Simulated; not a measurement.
# GeBi2O4Br, PBEsol: a self-consistent calculation at fixed positions

Program: an electronic-structure code (development build), plane waves with its own PAW datasets. The cell is a slab in vacuum. It was generated, and needn't be a real material.

## Input

Lengths are in Å, energies in eV and positions fractional. Keys for the starting density, mixing and convergence are left out.

```yaml
crystal:
  lattice:
    - [3.884902, 0.0, 0.0]
    - [0.2204, -9.492401, 0.0]
    - [0.0, 0.0, 19.90884598]
  atoms:
    - { symbol: Ge, position: [0.983131, 0.992243, 0.54970755] }
    - { symbol: Bi, position: [0.494682, 0.719811, 0.45087837] }
    - { symbol: Bi, position: [0.503321, 0.270266, 0.45149282] }
    - { symbol: O, position: [0.482158, 0.830616, 0.54811928] }
    - { symbol: O, position: [0.004146, 0.832461, 0.4519614] }
    - { symbol: O, position: [0.481736, 0.15213, 0.54691483] }
    - { symbol: O, position: [0.999593, 0.157744, 0.45029245] }
    - { symbol: Br, position: [0.986857, 0.489199, 0.54681704] }
kpoints:
  mp_grid: { grid: [5, 2, 1], shift: [0.0, 0.0, 0.0] }
magnetization:
  spin_polarized: false
scf:
  occupations: { method: fermi_dirac }
hamiltonian:
  pseudopotentials: { kind: paw }
  xc: pbesol
basis:
  ecutwfc: 420
efield:
  axis: 3
  dipole_correction: true
  amplitude: 0.192
```

## Result

- Free energy: -33710.8698 eV per cell, -4213.8587 eV per atom (its zero depends on the PAW datasets)
- Energy extrapolated to zero smearing: -33710.8020 eV per cell
- Valence electrons: 75
- k-points at the start of the run: 6
- Spin: not polarised

Electrons near each atom are the smooth valence density's integral over a sphere (radii in Å: Ge 1.40, Bi 1.40, O 0.95, Br 1.40). The spheres may overlap, only waves up to 11 Å⁻¹ are summed, and the values aren't ionic charges.

| Atom | Electrons |
|---|---|
| Ge 1 | 12.16 |
| Bi 2 | 12.70 |
| Bi 3 | 12.69 |
| O 4 | 5.40 |
| O 5 | 5.54 |
| O 6 | 5.40 |
| O 7 | 5.54 |
| Br 8 | 5.91 |

Long-wave Fourier components of the smooth valence density, as its integral over the cell times exp(-iG·r), in electrons:

| h k l | d, Å | Re | Im |
|---|---|---|---|
| 0 0 1 | 19.909 | -70.6 | -2.66 |
| 0 0 2 | 9.954 | 58.3 | 4.71 |
| 0 1 0 | 9.492 | 14.8 | 0.59 |
| 0 1 1 | 8.568 | -14.3 | 2.75 |
| 0 1 -1 | 8.568 | -13.9 | -3.85 |
| 0 1 2 | 6.870 | 12.3 | -5.76 |
| 0 1 -2 | 6.870 | 11.5 | 6.64 |
| 0 0 3 | 6.636 | -40.7 | -5.78 |
| 0 1 3 | 5.439 | -9.05 | 8.08 |
| 0 1 -3 | 5.439 | -8.10 | -8.64 |
| 0 0 4 | 4.977 | 21.0 | 5.80 |
| 0 2 0 | 4.746 | -14.2 | -0.34 |
| 0 2 1 | 4.617 | 12.5 | 11.4 |
| 0 2 -1 | 4.617 | 14.4 | -10.8 |

This state isn't known to be the ground state.
